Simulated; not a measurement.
# Pt6Eu2F2, RPBE: a self-consistent calculation at fixed positions

Program: an electronic-structure code (development build), plane waves with its own PAW datasets. The cell is a known structure type with other elements put in, at an estimated volume. It was generated, and needn't be a real material.

## Input

Lengths are in Å, energies in eV and positions fractional. Keys for the starting density, mixing and convergence are left out.

```yaml
crystal:
  lattice:
    - [5.618172, 0.0, 0.0]
    - [0.0, 5.618172, 0.0]
    - [0.0, 0.0, 5.301632]
  atoms:
    - { symbol: Pt, position: [0.0, 0.5, 0.1451] }
    - { symbol: Pt, position: [0.5, 0.0, 0.8549] }
    - { symbol: Pt, position: [0.25, 0.25, 0.5] }
    - { symbol: Pt, position: [0.25, 0.75, 0.5] }
    - { symbol: Pt, position: [0.75, 0.75, 0.5] }
    - { symbol: Pt, position: [0.75, 0.25, 0.5] }
    - { symbol: Eu, position: [0.0, 0.0, 0.0] }
    - { symbol: Eu, position: [0.5, 0.5, 0.0] }
    - { symbol: F, position: [0.0, 0.5, 0.7211] }
    - { symbol: F, position: [0.5, 0.0, 0.2789] }
kpoints:
  mp_grid: { grid: [3, 3, 4], shift: [0.5, 0.5, 0.5] }
magnetization:
  spin_polarized: false
scf:
  occupations: { method: fermi_dirac }
  lower_state_search: "off"
hamiltonian:
  pseudopotentials: { kind: paw }
  xc: rpbe
basis:
  ecutwfc: 420
```

## Result

- Free energy: -94381.0794 eV per cell, -9438.1079 eV per atom (its zero depends on the PAW datasets)
- Energy extrapolated to zero smearing: -94380.1548 eV per cell
- Valence electrons: 156
- k-points at the start of the run: 6
- Spin: not polarised

Electrons near each atom are the smooth valence density's integral over a sphere (radii in Å: Pt 1.40, Eu 1.40, F 0.96). The spheres may overlap, only waves up to 11 Å⁻¹ are summed, and the values aren't ionic charges.

| Atom | Electrons |
|---|---|
| Pt 1 | 17.12 |
| Pt 2 | 17.12 |
| Pt 3 | 16.96 |
| Pt 4 | 16.96 |
| Pt 5 | 16.96 |
| Pt 6 | 16.96 |
| Eu 7 | 14.79 |
| Eu 8 | 14.79 |
| F 9 | 6.69 |
| F 10 | 6.69 |

Long-wave Fourier components of the smooth valence density, as its integral over the cell times exp(-iG·r), in electrons:

| h k l | d, Å | Re | Im |
|---|---|---|---|
| 0 0 1 | 5.302 | -17.0 | 0.00 |
| 1 1 0 | 3.973 | -14.9 | 0.00 |
| 1 -1 0 | 3.973 | -14.9 | 0.00 |
| 0 1 1 | 3.856 | 0.00 | 9.19 |
| 0 1 -1 | 3.856 | 0.00 | -9.19 |
| 1 0 1 | 3.856 | 0.00 | -9.19 |
| 1 0 -1 | 3.856 | 0.00 | 9.19 |
| 1 1 1 | 3.179 | 8.04 | 0.00 |
| 1 1 -1 | 3.179 | 8.04 | 0.00 |
| 1 -1 1 | 3.179 | 8.04 | 0.00 |
| 1 -1 -1 | 3.179 | 8.04 | 0.00 |
| 0 2 0 | 2.809 | 7.90 | 0.00 |
| 2 0 0 | 2.809 | 7.90 | 0.00 |
| 0 0 2 | 2.651 | 41.0 | 0.00 |

This state isn't known to be the ground state.
